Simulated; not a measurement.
# CsTeAg5Se2, PBE: a self-consistent calculation at fixed positions

Program: an electronic-structure code (development build), plane waves with its own PAW datasets. The cell is a known structure type with other elements put in, at an estimated volume. It was generated, and needn't be a real material.

## Input

Lengths are in Å, energies in eV and positions fractional. Keys for the starting density, mixing and convergence are left out.

```yaml
crystal:
  lattice:
    - [4.425689, 0.0, 0.0]
    - [0.0, 4.425689, 0.0]
    - [0.0, 0.0, 11.534479]
  atoms:
    - { symbol: Cs, position: [0.5, 0.5, 0.5] }
    - { symbol: Te, position: [0.5, 0.5, 0.0] }
    - { symbol: Ag, position: [0.0, 0.0, 0.0] }
    - { symbol: Ag, position: [0.0, 0.5, 0.19644] }
    - { symbol: Ag, position: [0.5, 0.0, 0.19644] }
    - { symbol: Ag, position: [0.0, 0.5, 0.80356] }
    - { symbol: Ag, position: [0.5, 0.0, 0.80356] }
    - { symbol: Se, position: [0.0, 0.0, 0.31865] }
    - { symbol: Se, position: [0.0, 0.0, 0.68135] }
kpoints:
  mp_grid: { grid: [4, 4, 2], shift: [0.5, 0.5, 0.0] }
magnetization:
  spin_polarized: false
scf:
  occupations: { method: fermi_dirac, width: 0.0513 }
  lower_state_search: "off"
hamiltonian:
  pseudopotentials: { kind: paw }
  xc: pbe
basis:
  ecutwfc: 420
```

## Result

- Free energy: -61544.5431 eV per cell, -6838.2826 eV per atom (its zero depends on the PAW datasets)
- Energy extrapolated to zero smearing: -61544.5431 eV per cell
- Valence electrons: 152
- k-points at the start of the run: 6
- Spin: not polarised

Electrons near each atom are the smooth valence density's integral over a sphere (radii in Å: Cs 1.40, Te 1.40, Ag 1.40, Se 1.40). The spheres may overlap, only waves up to 11 Å⁻¹ are summed, and the values aren't ionic charges.

| Atom | Electrons |
|---|---|
| Cs 1 | 6.69 |
| Te 2 | 14.02 |
| Ag 3 | 17.88 |
| Ag 4 | 18.01 |
| Ag 5 | 18.01 |
| Ag 6 | 18.01 |
| Ag 7 | 18.01 |
| Se 8 | 15.06 |
| Se 9 | 15.06 |

Long-wave Fourier components of the smooth valence density, as its integral over the cell times exp(-iG·r), in electrons:

| h k l | d, Å | Re | Im |
|---|---|---|---|
| 0 0 1 | 11.534 | 36.8 | 0.00 |
| 0 0 2 | 5.767 | -34.4 | 0.00 |
| 0 1 0 | 4.426 | 24.6 | 0.00 |
| 1 0 0 | 4.426 | 24.6 | 0.00 |
| 0 1 1 | 4.132 | -2.62 | 0.00 |
| 0 1 -1 | 4.132 | -2.62 | 0.00 |
| 1 0 1 | 4.132 | -2.62 | 0.00 |
| 1 0 -1 | 4.132 | -2.62 | 0.00 |
| 0 0 3 | 3.845 | -3.98 | 0.00 |
| 0 1 2 | 3.511 | -16.1 | 0.00 |
| 0 1 -2 | 3.511 | -16.1 | 0.00 |
| 1 0 2 | 3.511 | -16.1 | 0.00 |
| 1 0 -2 | 3.511 | -16.1 | 0.00 |
| 1 1 0 | 3.129 | -3.72 | 0.00 |

This state isn't known to be the ground state.
